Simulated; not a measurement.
# Br2LuB2, PBE: a self-consistent calculation at fixed positions

Program: an electronic-structure code (development build), plane waves with its own PAW datasets. The cell is a known structure type with other elements put in, then strained and with its atoms displaced. It was generated, and needn't be a real material.

## Input

Lengths are in Å, energies in eV and positions fractional. Keys for the starting density, mixing and convergence are left out.

```yaml
crystal:
  lattice:
    - [-0.040522, 4.090073, 0.064759]
    - [4.071751, -0.040522, -0.028359]
    - [2.053253, 1.938825, -5.494742]
  atoms:
    - { symbol: Br, position: [0.752612, 0.235426, 0.504095] }
    - { symbol: Br, position: [0.250179, 0.76106, 0.493442] }
    - { symbol: Lu, position: [0.006963, 0.99933, 0.988908] }
    - { symbol: B, position: [0.373104, 0.37781, 0.243735] }
    - { symbol: B, position: [0.61489, 0.62225, 0.752762] }
kpoints:
  mp_grid: { grid: [5, 5, 3], shift: [0.5, 0.5, 0.0] }
magnetization:
  spin_polarized: false
scf:
  occupations: { method: fermi_dirac }
  lower_state_search: "off"
hamiltonian:
  pseudopotentials: { kind: paw }
  xc: pbe
basis:
  ecutwfc: 420
```

## Result

- Free energy: -20603.1988 eV per cell, -4120.6398 eV per atom (its zero depends on the PAW datasets)
- Energy extrapolated to zero smearing: -20603.1428 eV per cell
- Valence electrons: 45
- k-points at the start of the run: 38
- Spin: not polarised

Electrons near each atom are the smooth valence density's integral over a sphere (radii in Å: Br 1.40, Lu 1.40, B 1.15). The spheres may overlap, only waves up to 11 Å⁻¹ are summed, and the values aren't ionic charges.

| Atom | Electrons |
|---|---|
| Br 1 | 6.24 |
| Br 2 | 6.24 |
| Lu 3 | 22.57 |
| B 4 | 2.24 |
| B 5 | 2.26 |

Long-wave Fourier components of the smooth valence density, as its integral over the cell times exp(-iG·r), in electrons:

| h k l | d, Å | Re | Im |
|---|---|---|---|
| 0 0 1 | 5.511 | 11.2 | 1.44 |
| 1 0 0 | 3.872 | 16.7 | -0.95 |
| 0 1 1 | 3.835 | 16.2 | 1.39 |
| 0 1 0 | 3.802 | 17.2 | 0.09 |
| 1 0 1 | 3.794 | 16.3 | 0.38 |
| 1 -1 0 | 2.913 | 13.8 | -0.61 |
| 1 1 1 | 2.857 | 13.7 | 0.56 |
| 1 0 -1 | 2.776 | 17.7 | -1.83 |
| 0 0 2 | 2.755 | 18.8 | 2.30 |
| 0 1 2 | 2.746 | 17.5 | 2.36 |
| 0 1 -1 | 2.709 | 16.8 | -1.07 |
| 1 0 2 | 2.691 | 17.6 | 1.60 |
| 1 -1 -1 | 2.610 | 19.8 | -1.96 |
| 1 1 0 | 2.549 | 19.5 | -0.60 |

This state isn't known to be the ground state.
